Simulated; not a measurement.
# P2Sb2, PBE: a self-consistent calculation at fixed positions

Program: an electronic-structure code (development build), plane waves with its own PAW datasets. The cell is a slab in vacuum. It was generated, and needn't be a real material.

## Input

Lengths are in Å, energies in eV and positions fractional. Keys for the starting density, mixing and convergence are left out.

```yaml
crystal:
  lattice:
    - [4.126301, 0.0, 0.0]
    - [-1.832391, 3.428363, 0.0]
    - [0.0, 0.0, 18.483231]
  atoms:
    - { symbol: P, position: [0.838975, 0.254869, 0.148007] }
    - { symbol: P, position: [0.583317, 0.608154, 0.293233] }
    - { symbol: Sb, position: [0.364215, 0.624217, 0.043101] }
    - { symbol: Sb, position: [0.120359, 0.928886, 0.222821] }
kpoints:
  mp_grid: { grid: [5, 5, 1], shift: [0.5, 0.0, 0.0] }
magnetization:
  spin_polarized: false
scf:
  occupations: { method: fermi_dirac }
  lower_state_search: "off"
hamiltonian:
  pseudopotentials: { kind: paw }
  xc: pbe
basis:
  ecutwfc: 420
```

## Result

- Free energy: -14477.8277 eV per cell, -3619.4569 eV per atom (its zero depends on the PAW datasets)
- Energy extrapolated to zero smearing: -14477.7810 eV per cell
- Valence electrons: 40
- k-points at the start of the run: 13
- Spin: not polarised

Electrons near each atom are the smooth valence density's integral over a sphere (radii in Å: P 1.39, Sb 1.40). The spheres may overlap, only waves up to 11 Å⁻¹ are summed, and the values aren't ionic charges.

| Atom | Electrons |
|---|---|
| P 1 | 4.37 |
| P 2 | 4.33 |
| Sb 3 | 12.84 |
| Sb 4 | 13.21 |

Long-wave Fourier components of the smooth valence density, as its integral over the cell times exp(-iG·r), in electrons:

| h k l | d, Å | Re | Im |
|---|---|---|---|
| 0 0 1 | 18.483 | 18.3 | -27.0 |
| 0 0 2 | 9.242 | -6.27 | -13.8 |
| 0 0 3 | 6.161 | 1.72 | 3.12 |
| 0 0 4 | 4.621 | 13.1 | -4.01 |
| 0 0 5 | 3.697 | 7.36 | -14.8 |
| 1 0 0 | 3.639 | -0.23 | -11.3 |
| 1 0 1 | 3.571 | -9.81 | -12.0 |
| 1 0 -1 | 3.571 | 2.20 | -3.22 |
| 1 -1 0 | 3.429 | 3.20 | 2.06 |
| 0 1 0 | 3.428 | 0.03 | 10.3 |
| 1 0 2 | 3.386 | -15.5 | -2.71 |
| 1 0 -2 | 3.386 | -5.95 | -0.28 |
| 1 -1 1 | 3.372 | -6.76 | 4.40 |
| 1 -1 -1 | 3.372 | 3.40 | 12.1 |

This state isn't known to be the ground state.
